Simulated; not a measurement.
# RbAu4As3, PBE: a self-consistent calculation at fixed positions

Program: an electronic-structure code (development build), plane waves with its own PAW datasets. The cell is a slab in vacuum. It was generated, and needn't be a real material.

## Input

Lengths are in Å, energies in eV and positions fractional. Keys for the starting density, mixing and convergence are left out.

```yaml
crystal:
  lattice:
    - [7.538309, 0.0, 0.0]
    - [1.344209, -12.040846, 0.0]
    - [0.0, 0.0, 9.323589]
  atoms:
    - { symbol: Rb, position: [0.830625, 0.534229, 0.1716] }
    - { symbol: Au, position: [0.494989, 0.3049, 0.22802] }
    - { symbol: Au, position: [0.129355, 0.765705, 0.110736] }
    - { symbol: Au, position: [0.389156, 0.929496, 0.045576] }
    - { symbol: Au, position: [0.704235, 0.111018, 0.0275] }
    - { symbol: As, position: [0.444522, 0.688943, 0.117333] }
    - { symbol: As, position: [0.170573, 0.351351, 0.212921] }
    - { symbol: As, position: [0.085531, 0.013264, 0.03317] }
kpoints:
  mp_grid: { grid: [3, 2, 1], shift: [0.0, 0.0, 0.0] }
magnetization:
  spin_polarized: false
scf:
  occupations: { method: fermi_dirac }
  lower_state_search: "off"
hamiltonian:
  pseudopotentials: { kind: paw }
  xc: pbe
basis:
  ecutwfc: 420
```

## Result

- Free energy: -70424.3261 eV per cell, -8803.0408 eV per atom (its zero depends on the PAW datasets)
- Energy extrapolated to zero smearing: -70424.1183 eV per cell
- Valence electrons: 130
- k-points at the start of the run: 4
- Spin: not polarised

Electrons near each atom are the smooth valence density's integral over a sphere (radii in Å: Rb 1.40, Au 1.40, As 1.40). The spheres may overlap, only waves up to 11 Å⁻¹ are summed, and the values aren't ionic charges.

| Atom | Electrons |
|---|---|
| Rb 1 | 7.44 |
| Au 2 | 17.67 |
| Au 3 | 17.69 |
| Au 4 | 17.68 |
| Au 5 | 17.56 |
| As 6 | 13.72 |
| As 7 | 13.70 |
| As 8 | 13.67 |

Long-wave Fourier components of the smooth valence density, as its integral over the cell times exp(-iG·r), in electrons:

| h k l | d, Å | Re | Im |
|---|---|---|---|
| 0 1 0 | 12.041 | 18.7 | -0.63 |
| 0 0 1 | 9.324 | 82.8 | -70.9 |
| 1 0 0 | 7.492 | -14.8 | -25.4 |
| 0 1 1 | 7.372 | 27.0 | 26.8 |
| 0 1 -1 | 7.372 | 38.9 | 0.62 |
| 1 1 0 | 6.703 | 20.4 | 5.50 |
| 1 -1 0 | 6.066 | -18.9 | -9.93 |
| 0 2 0 | 6.020 | -9.88 | 8.70 |
| 1 0 1 | 5.840 | -24.5 | -3.20 |
| 1 0 -1 | 5.840 | 13.6 | -24.0 |
| 1 1 1 | 5.443 | 31.5 | -10.1 |
| 1 1 -1 | 5.443 | 12.7 | -2.17 |
| 1 -1 1 | 5.085 | -31.7 | -1.41 |
| 1 -1 -1 | 5.085 | -14.6 | -3.82 |

This state isn't known to be the ground state.
